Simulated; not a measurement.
# Al3O, PBE: a self-consistent calculation at fixed positions

Program: an electronic-structure code (development build), plane waves with its own PAW datasets. The system is an isolated atom, molecule or cluster in a periodic box.

## Input

Lengths are in Å, energies in eV and positions fractional. Keys for the starting density, mixing and convergence are left out.

```yaml
crystal:
  lattice:
    - [13.547691, 0.0, 0.0]
    - [0.0, 14.332182, 0.0]
    - [0.0, 0.0, 14.091872]
  atoms:
    - { symbol: Al, position: [0.530791692, 0.586311526, 0.57722601] }
    - { symbol: Al, position: [0.437643496, 0.413688474, 0.579256848] }
    - { symbol: Al, position: [0.543088217, 0.462353927, 0.420743152] }
    - { symbol: O, position: [0.562356504, 0.463133348, 0.553684419] }
kpoints:
  mp_grid: { grid: [1, 1, 1], shift: [0.0, 0.0, 0.0] }
magnetization:
  spin_polarized: true
scf:
  occupations: { method: fermi_dirac, width: 0.0272 }
hamiltonian:
  pseudopotentials: { kind: paw }
  xc: pbe
basis:
  ecutwfc: 420
```

## Result

- Free energy: -2175.4319 eV per cell, -543.8580 eV per atom (its zero depends on the PAW datasets)
- Energy extrapolated to zero smearing: -2175.4253 eV per cell
- Valence electrons: 15
- k-points at the start of the run: 1
- Spin: collinear
- Total spin moment of the cell: about -1.0 μB

Electrons near each atom are the smooth valence density's integral over a sphere (radii in Å: Al 1.40, O 0.95). The spheres may overlap, only waves up to 11 Å⁻¹ are summed, and the values aren't ionic charges. The spin moments are the program's own, from other spheres that don't overlap.

| Atom | Electrons | Spin moment, μB |
|---|---|---|
| Al 1 | 2.14 | -0.02 |
| Al 2 | 2.10 | -0.02 |
| Al 3 | 2.04 | -0.02 |
| O 4 | 5.79 | -0.04 |

Long-wave Fourier components of the smooth valence density, as its integral over the cell times exp(-iG·r), in electrons:

| h k l | d, Å | Re | Im |
|---|---|---|---|
| 0 1 0 | 14.332 | -13.2 | -1.99 |
| 0 0 1 | 14.092 | -12.9 | 3.25 |
| 1 0 0 | 13.548 | -13.3 | 2.41 |
| 0 1 1 | 10.048 | 11.5 | -0.97 |
| 0 1 -1 | 10.048 | 11.2 | 4.54 |
| 1 1 0 | 9.845 | 11.6 | -0.67 |
| 1 -1 0 | 9.845 | 11.9 | -4.08 |
| 1 0 1 | 9.766 | 11.3 | -5.08 |
| 1 0 -1 | 9.766 | 11.7 | 0.63 |
| 1 1 1 | 8.071 | -9.99 | 2.84 |
| 1 1 -1 | 8.071 | -10.3 | -1.56 |
| 1 -1 1 | 8.071 | -9.88 | 6.39 |
| 1 -1 -1 | 8.071 | -10.5 | 1.07 |
| 0 2 0 | 7.166 | 9.02 | 3.56 |

This state isn't known to be the ground state.
